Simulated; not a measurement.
# Bi2PrBrO4, r2SCAN: a self-consistent calculation at fixed positions

Program: an electronic-structure code (development build), plane waves with its own PAW datasets. The cell is strained, with displaced atoms. It was generated, and needn't be a real material.

## Input

Lengths are in Å, energies in eV and positions fractional. Keys for the starting density, mixing and convergence are left out.

```yaml
crystal:
  lattice:
    - [4.112888, 0.009668, 0.001347]
    - [0.009668, 4.052744, 0.029639]
    - [0.003157, 0.069485, 9.368694]
  atoms:
    - { symbol: Bi, position: [0.494289, 0.507124, 0.718811] }
    - { symbol: Bi, position: [0.493089, 0.510131, 0.277802] }
    - { symbol: Pr, position: [0.985697, 0.013059, 0.994279] }
    - { symbol: Br, position: [0.993726, 0.999045, 0.49983] }
    - { symbol: O, position: [0.518038, 0.996421, 0.846408] }
    - { symbol: O, position: [0.020233, 0.51265, 0.842722] }
    - { symbol: O, position: [0.510106, 0.006883, 0.163892] }
    - { symbol: O, position: [0.006437, 0.521577, 0.162425] }
kpoints:
  mp_grid: { grid: [5, 5, 2], shift: [0.5, 0.0, 0.5] }
magnetization:
  spin_polarized: false
scf:
  occupations: { method: fermi_dirac }
  lower_state_search: standard
hamiltonian:
  pseudopotentials: { kind: paw }
  xc: r2scan
basis:
  ecutwfc: 500
```

## Result

- Free energy: -36842.5485 eV per cell, -4605.3186 eV per atom (its zero depends on the PAW datasets)
- Energy extrapolated to zero smearing: -36842.3629 eV per cell
- Valence electrons: 74
- k-points at the start of the run: 25
- Spin: not polarised

Electrons near each atom are the smooth valence density's integral over a sphere (radii in Å: Bi 1.40, Pr 1.40, Br 1.40, O 0.95). The spheres may overlap, only waves up to 11 Å⁻¹ are summed, and the values aren't ionic charges.

| Atom | Electrons |
|---|---|
| Bi 1 | 12.53 |
| Bi 2 | 12.58 |
| Pr 3 | 10.26 |
| Br 4 | 6.07 |
| O 5 | 5.65 |
| O 6 | 5.65 |
| O 7 | 5.65 |
| O 8 | 5.64 |

Long-wave Fourier components of the smooth valence density, as its integral over the cell times exp(-iG·r), in electrons:

| h k l | d, Å | Re | Im |
|---|---|---|---|
| 0 0 1 | 9.368 | 12.8 | 0.01 |
| 0 0 2 | 4.684 | -15.9 | 0.64 |
| 1 0 0 | 4.113 | -7.84 | 0.14 |
| 0 1 0 | 4.052 | -7.75 | 1.48 |
| 1 0 1 | 3.767 | 6.84 | 1.02 |
| 1 0 -1 | 3.765 | 6.70 | 0.26 |
| 0 1 1 | 3.739 | 7.05 | -0.10 |
| 0 1 -1 | 3.700 | 6.67 | -0.43 |
| 0 0 3 | 3.123 | -7.05 | 2.26 |
| 1 0 2 | 3.091 | 23.8 | 1.77 |
| 1 0 -2 | 3.090 | 23.5 | 0.61 |
| 0 1 2 | 3.087 | 23.8 | -0.82 |
| 0 1 -2 | 3.042 | 23.5 | -2.40 |
| 1 1 0 | 2.893 | 5.48 | 2.53 |

This state isn't known to be the ground state.
